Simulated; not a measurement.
# V2H, r2SCAN: a self-consistent calculation at fixed positions

Program: an electronic-structure code (development build), plane waves with its own PAW datasets. The cell is strained, with displaced atoms. It was generated, and needn't be a real material.

## Input

Lengths are in Å, energies in eV and positions fractional. Keys for the starting density, mixing and convergence are left out.

```yaml
crystal:
  lattice:
    - [2.204487, 1.571959, 0.004022]
    - [2.204395, -1.571823, -0.022918]
    - [0.44138, -0.039852, -4.426418]
  atoms:
    - { symbol: V, position: [0.995604, 0.998524, 0.003247] }
    - { symbol: V, position: [0.54258, 0.494976, 0.486057] }
    - { symbol: H, position: [0.75475, 0.771058, 0.759406] }
kpoints:
  mp_grid: { grid: [7, 7, 4], shift: [0.5, 0.0, 0.5] }
magnetization:
  spin_polarized: false
scf:
  occupations: { method: fermi_dirac }
  lower_state_search: "off"
hamiltonian:
  pseudopotentials: { kind: paw }
  xc: r2scan
basis:
  ecutwfc: 500
```

## Result

- Free energy: -5850.1723 eV per cell, -1950.0574 eV per atom (its zero depends on the PAW datasets)
- Energy extrapolated to zero smearing: -5850.1400 eV per cell
- Valence electrons: 27
- k-points at the start of the run: 98
- Spin: not polarised

Electrons near each atom are the smooth valence density's integral over a sphere (radii in Å: V 1.40, H 0.66). The spheres may overlap, only waves up to 11 Å⁻¹ are summed, and the values aren't ionic charges.

| Atom | Electrons |
|---|---|
| V 1 | 12.47 |
| V 2 | 12.36 |
| H 3 | 0.80 |

Long-wave Fourier components of the smooth valence density, as its integral over the cell times exp(-iG·r), in electrons:

| h k l | d, Å | Re | Im |
|---|---|---|---|
| 0 0 1 | 4.424 | 0.09 | -0.37 |
| 1 0 0 | 2.557 | 0.29 | 2.73 |
| 0 1 0 | 2.553 | 0.09 | 0.41 |
| 0 1 1 | 2.286 | 12.5 | 0.82 |
| 1 0 1 | 2.259 | 12.3 | -1.05 |
| 0 0 2 | 2.212 | 12.0 | 0.91 |
| 1 1 0 | 2.193 | 11.8 | -1.14 |
| 1 0 -1 | 2.171 | 12.5 | -1.84 |
| 0 1 -1 | 2.143 | 12.7 | -0.20 |
| 1 1 1 | 2.051 | -0.06 | 0.56 |
| 1 1 -1 | 1.888 | 0.31 | 2.36 |
| 0 1 2 | 1.737 | -0.01 | -1.43 |
| 1 0 2 | 1.712 | -0.04 | 0.03 |
| 1 1 2 | 1.645 | 8.92 | -0.40 |

This state isn't known to be the ground state.
